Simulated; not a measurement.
# HgS2Cl2, PBE0: a self-consistent calculation at fixed positions

Program: an electronic-structure code (development build), plane waves with its own PAW datasets. The cell is a known structure type with other elements put in, then strained and with its atoms displaced. It was generated, and needn't be a real material.

## Input

Lengths are in Å, energies in eV and positions fractional. Keys for the starting density, mixing and convergence are left out.

```yaml
crystal:
  lattice:
    - [4.47035, 4.338483, 0.025355]
    - [4.403352, -4.271485, -0.026804]
    - [0.000725, -0.02608, -4.482926]
  atoms:
    - { symbol: Hg, position: [0.977121, 0.970005, 0.008286] }
    - { symbol: S, position: [0.248381, 0.774295, 0.022] }
    - { symbol: S, position: [0.760849, 0.259575, 0.966155] }
    - { symbol: Cl, position: [0.243303, 0.227475, 0.5039] }
    - { symbol: Cl, position: [0.753765, 0.740465, 0.476565] }
kpoints:
  mp_grid: { grid: [2, 2, 3], shift: [0, 0, 0] }
magnetization:
  spin_polarized: false
scf:
  occupations: { method: gaussian, width: 0.2219 }
hamiltonian:
  pseudopotentials: { kind: paw }
  xc: pbe0
basis:
  ecutwfc: 420
```

## Result

The hybrid ran on the mesh above. Its free energy and density were then corrected to a 3×3×4 mesh, by adding the change that a PBE run showed between the two meshes.

- Free energy: -17773.3817 eV per cell, -3554.6763 eV per atom (its zero depends on the PAW datasets)
- Valence electrons: 46
- k-points at the start of the run: 8
- Spin: not polarised

Electrons near each atom are the smooth valence density's integral over a sphere (radii in Å: Hg 1.40, S 1.32, Cl 1.28). The spheres may overlap, only waves up to 11 Å⁻¹ are summed, and the values aren't ionic charges.

| Atom | Electrons |
|---|---|
| Hg 1 | 18.99 |
| S 2 | 5.27 |
| S 3 | 5.00 |
| Cl 4 | 6.01 |
| Cl 5 | 6.06 |

Long-wave Fourier components of the smooth valence density, as its integral over the cell times exp(-iG·r), in electrons:

| h k l | d, Å | Re | Im |
|---|---|---|---|
| 1 0 0 | 6.226 | 18.1 | 2.52 |
| 0 1 0 | 6.132 | 18.1 | 3.28 |
| 0 0 1 | 4.483 | 13.2 | -1.17 |
| 1 1 0 | 4.436 | 12.4 | 2.91 |
| 1 -1 0 | 4.304 | 17.9 | -2.23 |
| 1 0 -1 | 3.652 | 14.3 | 2.69 |
| 0 1 1 | 3.634 | 15.9 | 1.90 |
| 1 0 1 | 3.624 | 13.8 | 1.27 |
| 0 1 -1 | 3.604 | 11.8 | 3.36 |
| 1 1 1 | 3.154 | 25.0 | 4.31 |
| 1 1 -1 | 3.152 | 24.6 | 4.25 |
| 1 -1 -1 | 3.123 | 0.49 | 0.99 |
| 2 0 0 | 3.113 | -0.19 | 3.75 |
| 1 -1 1 | 3.087 | 0.35 | -1.61 |

This state isn't known to be the ground state.
